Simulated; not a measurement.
# Sc7Pb5, PBE: a self-consistent calculation at fixed positions

Program: an electronic-structure code (development build), plane waves with its own PAW datasets. The system is an isolated atom, molecule or cluster in a periodic box.

## Input

Lengths are in Å, energies in eV and positions fractional. Keys for the starting density, mixing and convergence are left out.

```yaml
crystal:
  lattice:
    - [15.321871, 0.0, 0.0]
    - [0.0, 14.822702, 0.0]
    - [0.0, 0.0, 14.725023]
  atoms:
    - { symbol: Sc, position: [0.299277792, 0.426629397, 0.393344986] }
    - { symbol: Pb, position: [0.537113948, 0.679673292, 0.393831646] }
    - { symbol: Sc, position: [0.374002704, 0.628417236, 0.311408395] }
    - { symbol: Sc, position: [0.600522647, 0.309356263, 0.542278796] }
    - { symbol: Sc, position: [0.700722208, 0.591988561, 0.430388658] }
    - { symbol: Pb, position: [0.650360432, 0.500298773, 0.592337005] }
    - { symbol: Pb, position: [0.41341311, 0.348925064, 0.522246327] }
    - { symbol: Pb, position: [0.656006102, 0.407574685, 0.376215204] }
    - { symbol: Sc, position: [0.49271796, 0.512824178, 0.470069185] }
    - { symbol: Sc, position: [0.611385669, 0.690643737, 0.576444925] }
    - { symbol: Sc, position: [0.498475616, 0.408198184, 0.688591605] }
    - { symbol: Pb, position: [0.459936629, 0.603557913, 0.674145593] }
kpoints:
  mp_grid: { grid: [1, 1, 1], shift: [0.0, 0.0, 0.0] }
magnetization:
  spin_polarized: true
scf:
  occupations: { method: fermi_dirac, width: 0.078 }
hamiltonian:
  pseudopotentials: { kind: paw }
  xc: pbe
basis:
  ecutwfc: 420
```

## Result

- Free energy: -74469.9062 eV per cell, -6205.8255 eV per atom (its zero depends on the PAW datasets)
- Energy extrapolated to zero smearing: -74469.7274 eV per cell
- Valence electrons: 147
- k-points at the start of the run: 1
- Spin: collinear
- Total spin moment of the cell: about 3.7 μB

Electrons near each atom are the smooth valence density's integral over a sphere (radii in Å: Sc 1.40, Pb 1.40). The spheres may overlap, only waves up to 11 Å⁻¹ are summed, and the values aren't ionic charges. The spin moments are the program's own, from other spheres that don't overlap.

| Atom | Electrons | Spin moment, μB |
|---|---|---|
| Sc 1 | 9.36 | 0.61 |
| Pb 2 | 12.22 | 0.01 |
| Sc 3 | 9.35 | 0.64 |
| Sc 4 | 9.44 | 0.21 |
| Sc 5 | 9.52 | 0.16 |
| Pb 6 | 12.19 | 0.00 |
| Pb 7 | 12.22 | 0.01 |
| Pb 8 | 12.05 | 0.04 |
| Sc 9 | 9.47 | 0.07 |
| Sc 10 | 9.47 | 0.17 |
| Sc 11 | 9.44 | 0.23 |
| Pb 12 | 12.03 | 0.05 |

Long-wave Fourier components of the smooth valence density, as its integral over the cell times exp(-iG·r), in electrons:

| h k l | d, Å | Re | Im |
|---|---|---|---|
| 1 0 0 | 15.322 | -106 | 20.2 |
| 0 1 0 | 14.823 | -103 | 5.86 |
| 0 0 1 | 14.725 | -108 | -1.85 |
| 1 1 0 | 10.653 | 66.6 | -19.9 |
| 1 -1 0 | 10.653 | 77.1 | -6.64 |
| 1 0 1 | 10.617 | 71.0 | -27.8 |
| 1 0 -1 | 10.617 | 81.9 | -13.1 |
| 0 1 1 | 10.447 | 80.5 | 1.11 |
| 0 1 -1 | 10.447 | 67.7 | -0.11 |
| 1 1 1 | 8.631 | -45.2 | 18.6 |
| 1 1 -1 | 8.631 | -39.0 | 10.3 |
| 1 -1 1 | 8.631 | -47.9 | 22.5 |
| 1 -1 -1 | 8.631 | -70.3 | 2.96 |
| 2 0 0 | 7.661 | 28.0 | -20.0 |

This state isn't known to be the ground state.
